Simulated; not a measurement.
# Rh, a composed functional: a self-consistent calculation at fixed positions

Program: an electronic-structure code (development build), plane waves with its own PAW datasets. The system is an isolated atom, molecule or cluster in a periodic box.

## Input

Lengths are in Å, energies in eV and positions fractional. Keys for the starting density, mixing and convergence are left out.

```yaml
crystal:
  lattice:
    - [11.514009, 0.0, 0.0]
    - [0.0, 10.944858, 0.0]
    - [0.0, 0.0, 11.333646]
  atoms:
    - { symbol: Rh, position: [0.5, 0.5, 0.5], spin: 3.0 }
kpoints:
  mp_grid: { grid: [1, 1, 1], shift: [0.0, 0.0, 0.0] }
magnetization:
  spin_polarized: true
scf:
  occupations: { method: gaussian, width: 0.0887 }
hamiltonian:
  pseudopotentials: { kind: paw }
  xc:
    exchange: { pbe: { weight: 1.0, kappa: 1.253, mu: 0.2787 } }
    correlation: lyp
basis:
  ecutwfc: 420
```

## Result

- Free energy: -6446.8118 eV per cell, -6446.8118 eV per atom (its zero depends on the PAW datasets)
- Energy extrapolated to zero smearing: -6446.7997 eV per cell
- Valence electrons: 17
- k-points at the start of the run: 1
- Spin: collinear
- Total spin moment of the cell: about 2.8 μB

Electrons near each atom are the smooth valence density's integral over a sphere (radii in Å: Rh 1.40). The spheres may overlap, only waves up to 11 Å⁻¹ are summed, and the values aren't ionic charges. The spin moments are the program's own, from other spheres that don't overlap.

| Atom | Electrons | Spin moment, μB |
|---|---|---|
| Rh 1 | 15.56 | 2.79 |

Long-wave Fourier components of the smooth valence density, as its integral over the cell times exp(-iG·r), in electrons:

| h k l | d, Å | Re | Im |
|---|---|---|---|
| 1 0 0 | 11.514 | -16.4 | 0.00 |
| 0 0 1 | 11.334 | -16.3 | 0.00 |
| 0 1 0 | 10.945 | -16.3 | 0.00 |
| 1 0 1 | 8.077 | 15.8 | 0.00 |
| 1 0 -1 | 8.077 | 15.8 | 0.00 |
| 1 1 0 | 7.933 | 15.7 | 0.00 |
| 1 -1 0 | 7.933 | 15.7 | 0.00 |
| 0 1 1 | 7.873 | 15.7 | 0.00 |
| 0 1 -1 | 7.873 | 15.7 | 0.00 |
| 1 1 1 | 6.499 | -15.2 | 0.00 |
| 1 1 -1 | 6.499 | -15.2 | 0.00 |
| 1 -1 1 | 6.499 | -15.2 | 0.00 |
| 1 -1 -1 | 6.499 | -15.2 | 0.00 |
| 2 0 0 | 5.757 | 14.7 | 0.00 |

This state isn't known to be the ground state.
